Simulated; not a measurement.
# K2S2Pd2, a composed functional: a self-consistent calculation at fixed positions

Program: an electronic-structure code (development build), plane waves with its own PAW datasets. The cell is a known structure type with other elements put in, then strained and with its atoms displaced. It was generated, and needn't be a real material.

## Input

Lengths are in Å, energies in eV and positions fractional. Keys for the starting density, mixing and convergence are left out.

```yaml
crystal:
  lattice:
    - [3.170499, 3.868357, -0.00757]
    - [3.226999, -3.913618, 0.013206]
    - [-0.00579, 0.017098, -6.420744]
  atoms:
    - { symbol: K, position: [0.315398, 0.658569, 0.71066] }
    - { symbol: K, position: [0.635836, 0.376671, 0.284711] }
    - { symbol: S, position: [0.767818, 0.226957, 0.730293] }
    - { symbol: S, position: [0.218416, 0.729342, 0.229904] }
    - { symbol: Pd, position: [0.039494, 0.985711, 0.973964] }
    - { symbol: Pd, position: [0.001558, 0.990231, 0.492817] }
kpoints:
  mp_grid: { grid: [4, 4, 3], shift: [0.0, 0.0, 0.0] }
magnetization:
  spin_polarized: false
scf:
  occupations: { method: fermi_dirac }
  lower_state_search: "off"
hamiltonian:
  pseudopotentials: { kind: paw }
  xc: { exchange: { b88: 0.11, slater: 0.89 }, correlation: lyp }
basis:
  ecutwfc: 420
```

## Result

- Free energy: -18313.1355 eV per cell, -3052.1893 eV per atom (its zero depends on the PAW datasets)
- Energy extrapolated to zero smearing: -18313.0519 eV per cell
- Valence electrons: 66
- k-points at the start of the run: 26
- Spin: not polarised

Electrons near each atom are the smooth valence density's integral over a sphere (radii in Å: K 1.40, S 1.32, Pd 1.40). The spheres may overlap, only waves up to 11 Å⁻¹ are summed, and the values aren't ionic charges.

| Atom | Electrons |
|---|---|
| K 1 | 7.89 |
| K 2 | 7.84 |
| S 3 | 5.16 |
| S 4 | 5.19 |
| Pd 5 | 17.06 |
| Pd 6 | 17.11 |

Long-wave Fourier components of the smooth valence density, as its integral over the cell times exp(-iG·r), in electrons:

| h k l | d, Å | Re | Im |
|---|---|---|---|
| 0 0 1 | 6.421 | -3.71 | 1.87 |
| 0 1 0 | 4.977 | 21.6 | 3.29 |
| 1 0 0 | 4.907 | 23.8 | -4.94 |
| 0 1 -1 | 3.942 | 3.54 | -2.72 |
| 0 1 1 | 3.924 | -0.68 | 4.65 |
| 1 0 1 | 3.903 | 4.22 | -0.92 |
| 1 0 -1 | 3.895 | -2.39 | -6.53 |
| 1 -1 0 | 3.891 | 15.6 | -5.86 |
| 1 -1 1 | 3.335 | -10.0 | -4.45 |
| 1 -1 -1 | 3.320 | 9.96 | -2.07 |
| 0 0 2 | 3.210 | 8.60 | 3.31 |
| 1 1 0 | 3.199 | 40.1 | 0.17 |
| 1 1 -1 | 2.865 | -2.36 | -3.67 |
| 1 1 1 | 2.861 | -2.63 | -0.99 |

This state isn't known to be the ground state.
